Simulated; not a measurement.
# ZrSe4Ag2Cs2, r2SCAN: a self-consistent calculation at fixed positions

Program: an electronic-structure code (development build), plane waves with its own PAW datasets. The cell is a known structure type with other elements put in, then strained and with its atoms displaced. It was generated, and needn't be a real material.

## Input

Lengths are in Å, energies in eV and positions fractional. Keys for the starting density, mixing and convergence are left out.

```yaml
crystal:
  lattice:
    - [6.375396, -0.056673, -0.059951]
    - [3.253723, -7.264702, -0.195642]
    - [0.060043, -0.142418, -6.295297]
  atoms:
    - { symbol: Zr, position: [0.028614, 0.985192, 0.009986] }
    - { symbol: Se, position: [0.104015, 0.242729, 0.197964] }
    - { symbol: Se, position: [0.878813, 0.793319, 0.25788] }
    - { symbol: Se, position: [0.31811, 0.759191, 0.756541] }
    - { symbol: Se, position: [0.633997, 0.198458, 0.750132] }
    - { symbol: Ag, position: [0.93885, 0.987945, 0.511778] }
    - { symbol: Ag, position: [0.479341, 0.013028, 0.029444] }
    - { symbol: Cs, position: [0.503003, 0.547966, 0.258883] }
    - { symbol: Cs, position: [0.935718, 0.546914, 0.660341] }
kpoints:
  mp_grid: { grid: [3, 3, 3], shift: [0.5, 0.0, 0.5] }
magnetization:
  spin_polarized: false
scf:
  occupations: { method: gaussian, width: 0.0341 }
  lower_state_search: "off"
hamiltonian:
  pseudopotentials: { kind: paw }
  xc: r2scan
basis:
  ecutwfc: 500
```

## Result

- Free energy: -52696.2656 eV per cell, -5855.1406 eV per atom (its zero depends on the PAW datasets)
- Energy extrapolated to zero smearing: -52696.2656 eV per cell
- Valence electrons: 132
- k-points at the start of the run: 14
- Spin: not polarised

Electrons near each atom are the smooth valence density's integral over a sphere (radii in Å: Zr 1.40, Se 1.40, Ag 1.40, Cs 1.40). The spheres may overlap, only waves up to 11 Å⁻¹ are summed, and the values aren't ionic charges.

| Atom | Electrons |
|---|---|
| Zr 1 | 9.94 |
| Se 2 | 15.04 |
| Se 3 | 15.24 |
| Se 4 | 15.07 |
| Se 5 | 15.04 |
| Ag 6 | 18.15 |
| Ag 7 | 18.02 |
| Cs 8 | 6.70 |
| Cs 9 | 6.71 |

Long-wave Fourier components of the smooth valence density, as its integral over the cell times exp(-iG·r), in electrons:

| h k l | d, Å | Re | Im |
|---|---|---|---|
| 0 1 0 | 7.230 | 41.8 | 5.22 |
| 0 0 1 | 6.290 | 10.1 | -2.66 |
| 1 1 0 | 5.870 | 12.3 | 9.77 |
| 1 0 0 | 5.795 | 14.0 | 3.85 |
| 0 1 1 | 4.855 | 11.0 | -7.78 |
| 0 1 -1 | 4.642 | 11.7 | -6.41 |
| 1 1 1 | 4.369 | -25.7 | 13.7 |
| 1 0 -1 | 4.265 | -21.9 | 7.66 |
| 1 0 1 | 4.259 | -19.5 | -35.0 |
| 1 1 -1 | 4.218 | -14.2 | -37.7 |
| 1 2 0 | 3.877 | 1.90 | 22.2 |
| 1 -1 0 | 3.813 | 3.06 | 0.50 |
| 0 2 0 | 3.615 | -2.66 | -4.19 |
| 1 2 1 | 3.373 | -24.8 | 43.8 |

This state isn't known to be the ground state.
